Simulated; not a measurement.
# Zn12Y, PBE: a self-consistent calculation at fixed positions

Program: an electronic-structure code (development build), plane waves with its own PAW datasets. The cell is a known structure type with other elements put in, then strained and with its atoms displaced. It was generated, and needn't be a real material.

## Input

Lengths are in Å, energies in eV and positions fractional. Keys for the starting density, mixing and convergence are left out.

```yaml
crystal:
  lattice:
    - [0.042481, 0.02843, 4.852429]
    - [4.36991, -4.467008, 2.438893]
    - [4.379647, 4.519226, -2.362228]
  atoms:
    - { symbol: Zn, position: [0.544973, 0.753849, 0.767159] }
    - { symbol: Zn, position: [0.257053, 0.239362, 0.789965] }
    - { symbol: Zn, position: [0.512429, 0.223101, 0.221094] }
    - { symbol: Zn, position: [0.738058, 0.764557, 0.212049] }
    - { symbol: "Y", position: [0.006362, 0.001515, 0.02583] }
    - { symbol: Zn, position: [0.511749, 0.005288, 0.50458] }
    - { symbol: Zn, position: [0.50555, 0.50303, 0.997227] }
    - { symbol: Zn, position: [0.015859, 0.992875, 0.527085] }
    - { symbol: Zn, position: [0.019638, 0.489821, 0.007916] }
    - { symbol: Zn, position: [0.989774, 0.352344, 0.336854] }
    - { symbol: Zn, position: [0.385833, 0.659064, 0.375618] }
    - { symbol: Zn, position: [0.04436, 0.644091, 0.657245] }
    - { symbol: Zn, position: [0.628034, 0.38209, 0.640689] }
kpoints:
  mp_grid: { grid: [4, 3, 3], shift: [0.5, 0.5, 0.5] }
magnetization:
  spin_polarized: false
scf:
  occupations: { method: fermi_dirac }
  lower_state_search: "off"
hamiltonian:
  pseudopotentials: { kind: paw }
  xc: pbe
basis:
  ecutwfc: 420
```

## Result

- Free energy: -43678.3181 eV per cell, -3359.8706 eV per atom (its zero depends on the PAW datasets)
- Energy extrapolated to zero smearing: -43678.2815 eV per cell
- Valence electrons: 155
- k-points at the start of the run: 18
- Spin: not polarised

Electrons near each atom are the smooth valence density's integral over a sphere (radii in Å: Zn 1.40, Y 1.40). The spheres may overlap, only waves up to 11 Å⁻¹ are summed, and the values aren't ionic charges.

| Atom | Electrons |
|---|---|
| Zn 1 | 11.62 |
| Zn 2 | 11.53 |
| Zn 3 | 11.50 |
| Zn 4 | 11.52 |
| Y 5 | 8.88 |
| Zn 6 | 11.63 |
| Zn 7 | 11.76 |
| Zn 8 | 11.60 |
| Zn 9 | 11.79 |
| Zn 10 | 11.42 |
| Zn 11 | 11.48 |
| Zn 12 | 11.44 |
| Zn 13 | 11.47 |

Long-wave Fourier components of the smooth valence density, as its integral over the cell times exp(-iG·r), in electrons:

| h k l | d, Å | Re | Im |
|---|---|---|---|
| 0 0 1 | 6.314 | -8.86 | 0.95 |
| 0 1 0 | 6.242 | -14.4 | 1.34 |
| 0 1 -1 | 4.507 | -14.1 | -0.83 |
| 0 1 1 | 4.374 | -19.3 | -5.81 |
| 1 0 0 | 4.293 | -8.25 | 0.64 |
| 1 1 0 | 4.274 | -6.08 | -1.94 |
| 1 1 -1 | 4.252 | -9.40 | 0.27 |
| 1 0 -1 | 4.212 | -6.44 | 1.11 |
| 0 0 2 | 3.157 | -1.60 | -6.89 |
| 1 0 1 | 3.126 | 10.8 | 0.35 |
| 0 2 0 | 3.121 | -1.27 | -0.52 |
| 1 1 1 | 3.096 | -3.39 | 2.63 |
| 1 -1 0 | 3.084 | 8.97 | 2.28 |
| 1 2 -1 | 3.077 | 5.77 | 1.59 |

This state isn't known to be the ground state.
